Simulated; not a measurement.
# Au4Y6, r2SCAN: a self-consistent calculation at fixed positions

Program: an electronic-structure code (development build), plane waves with its own PAW datasets. The cell is strained, with displaced atoms. It was generated, and needn't be a real material.

## Input

Lengths are in Å, energies in eV and positions fractional. Keys for the starting density, mixing and convergence are left out.

```yaml
crystal:
  lattice:
    - [8.270764, 0.089412, -0.160456]
    - [0.089412, 8.122389, 0.176735]
    - [-0.077789, 0.085681, 3.892497]
  atoms:
    - { symbol: Au, position: [0.646817, 0.149472, 0.909207] }
    - { symbol: Au, position: [0.865217, 0.654678, 0.9079] }
    - { symbol: Au, position: [0.353366, 0.838216, 0.025001] }
    - { symbol: Au, position: [0.108504, 0.346724, 0.061066] }
    - { symbol: "Y", position: [0.93135, 0.033619, 0.003891] }
    - { symbol: "Y", position: [0.519379, 0.496437, 0.046627] }
    - { symbol: "Y", position: [0.154237, 0.622729, 0.493017] }
    - { symbol: "Y", position: [0.318383, 0.132639, 0.521641] }
    - { symbol: "Y", position: [0.844368, 0.338438, 0.503475] }
    - { symbol: "Y", position: [0.665911, 0.861576, 0.471413] }
kpoints:
  mp_grid: { grid: [2, 3, 5], shift: [0.5, 0.0, 0.0] }
magnetization:
  spin_polarized: false
scf:
  occupations: { method: fermi_dirac }
  lower_state_search: "off"
hamiltonian:
  pseudopotentials: { kind: paw }
  xc: r2scan
basis:
  ecutwfc: 500
```

## Result

- Free energy: -75818.3577 eV per cell, -7581.8358 eV per atom (its zero depends on the PAW datasets)
- Energy extrapolated to zero smearing: -75818.2066 eV per cell
- Valence electrons: 142
- k-points at the start of the run: 15
- Spin: not polarised

Electrons near each atom are the smooth valence density's integral over a sphere (radii in Å: Au 1.40, Y 1.40). The spheres may overlap, only waves up to 11 Å⁻¹ are summed, and the values aren't ionic charges.

| Atom | Electrons |
|---|---|
| Au 1 | 18.10 |
| Au 2 | 17.93 |
| Au 3 | 17.88 |
| Au 4 | 18.00 |
| Y 5 | 9.03 |
| Y 6 | 8.75 |
| Y 7 | 8.76 |
| Y 8 | 8.72 |
| Y 9 | 8.94 |
| Y 10 | 8.85 |

Long-wave Fourier components of the smooth valence density, as its integral over the cell times exp(-iG·r), in electrons:

| h k l | d, Å | Re | Im |
|---|---|---|---|
| 1 0 0 | 8.264 | 5.30 | 7.05 |
| 0 1 0 | 8.115 | 0.19 | -2.65 |
| 1 1 0 | 5.858 | -16.4 | -1.61 |
| 1 -1 0 | 5.724 | -23.1 | 7.97 |
| 2 0 0 | 4.132 | -8.58 | 3.16 |
| 0 2 0 | 4.058 | -12.8 | -4.01 |
| 0 0 1 | 3.887 | 37.4 | 5.43 |
| 2 1 0 | 3.717 | -35.1 | 2.59 |
| 1 2 0 | 3.676 | 15.1 | -0.48 |
| 2 -1 0 | 3.648 | 17.2 | 9.93 |
| 1 -2 0 | 3.609 | -20.1 | 2.83 |
| 1 0 -1 | 3.573 | 15.3 | 2.92 |
| 0 1 1 | 3.568 | -0.82 | 4.18 |
| 1 0 1 | 3.465 | -13.6 | 2.04 |

This state isn't known to be the ground state.
